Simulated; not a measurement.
# Se2Hg, HSE06 with spin-orbit coupling: a self-consistent calculation at fixed positions

Program: an electronic-structure code (development build), plane waves with its own PAW datasets. The cell is a known structure type with other elements put in, at an estimated volume. It was generated, and needn't be a real material.

## Input

Lengths are in Å, energies in eV and positions fractional. Keys for the starting density, mixing and convergence are left out.

```yaml
crystal:
  lattice:
    - [0.949733, -3.522321, 0.0]
    - [0.949733, -1.633118, -3.120842]
    - [7.00655, 0.0, 0.0]
  atoms:
    - { symbol: Se, position: [0.75, 0.75, 0.75] }
    - { symbol: Se, position: [0.25, 0.25, 0.25] }
    - { symbol: Hg, position: [0.0, 0.0, 0.0] }
kpoints:
  mp_grid: { grid: [4, 4, 2], shift: [0, 0, 0] }
magnetization:
  noncollinear: true
  spin_orbit: true
scf:
  occupations: { method: fermi_dirac, width: 0.0168 }
hamiltonian:
  pseudopotentials: { kind: paw_fr }
  xc: hse06
basis:
  ecutwfc: 420
```

## Result

The hybrid ran on the mesh above. Its free energy and density were then corrected to a 6×6×3 mesh, by adding the change that a PBE run showed between the two meshes.

- Free energy: -24770.0455 eV per cell, -8256.6818 eV per atom (its zero depends on the PAW datasets)
- Valence electrons: 52
- k-points at the start of the run: 14
- Spin: spinor wavefunctions, with every site's spin moment under 0.01 μB

Electrons near each atom are the smooth valence density's integral over a sphere (radii in Å: Se 1.40, Hg 1.40). The spheres may overlap, only waves up to 11 Å⁻¹ are summed, and the values aren't ionic charges.

| Atom | Electrons |
|---|---|
| Se 1 | 14.83 |
| Se 2 | 14.83 |
| Hg 3 | 18.69 |

Long-wave Fourier components of the smooth valence density, as its integral over the cell times exp(-iG·r), in electrons:

| h k l | d, Å | Re | Im |
|---|---|---|---|
| 0 0 1 | 6.683 | 17.9 | 0.00 |
| 0 0 2 | 3.341 | -9.50 | 0.00 |
| 1 1 1 | 3.121 | 12.8 | 0.00 |
| 0 1 0 | 3.121 | 12.8 | 0.00 |
| 1 0 0 | 3.121 | 12.8 | 0.00 |
| 0 1 1 | 3.013 | -9.20 | 0.00 |
| 1 0 1 | 3.013 | -9.20 | 0.00 |
| 1 1 0 | 3.013 | -9.24 | 0.00 |
| 1 1 2 | 2.673 | 31.2 | 0.00 |
| 0 1 -1 | 2.673 | 31.2 | 0.00 |
| 1 0 -1 | 2.673 | 31.2 | 0.00 |
| 0 1 2 | 2.482 | 10.3 | 0.00 |
| 1 0 2 | 2.482 | 10.3 | 0.00 |
| 1 1 -1 | 2.482 | 10.3 | 0.00 |

This state isn't known to be the ground state.
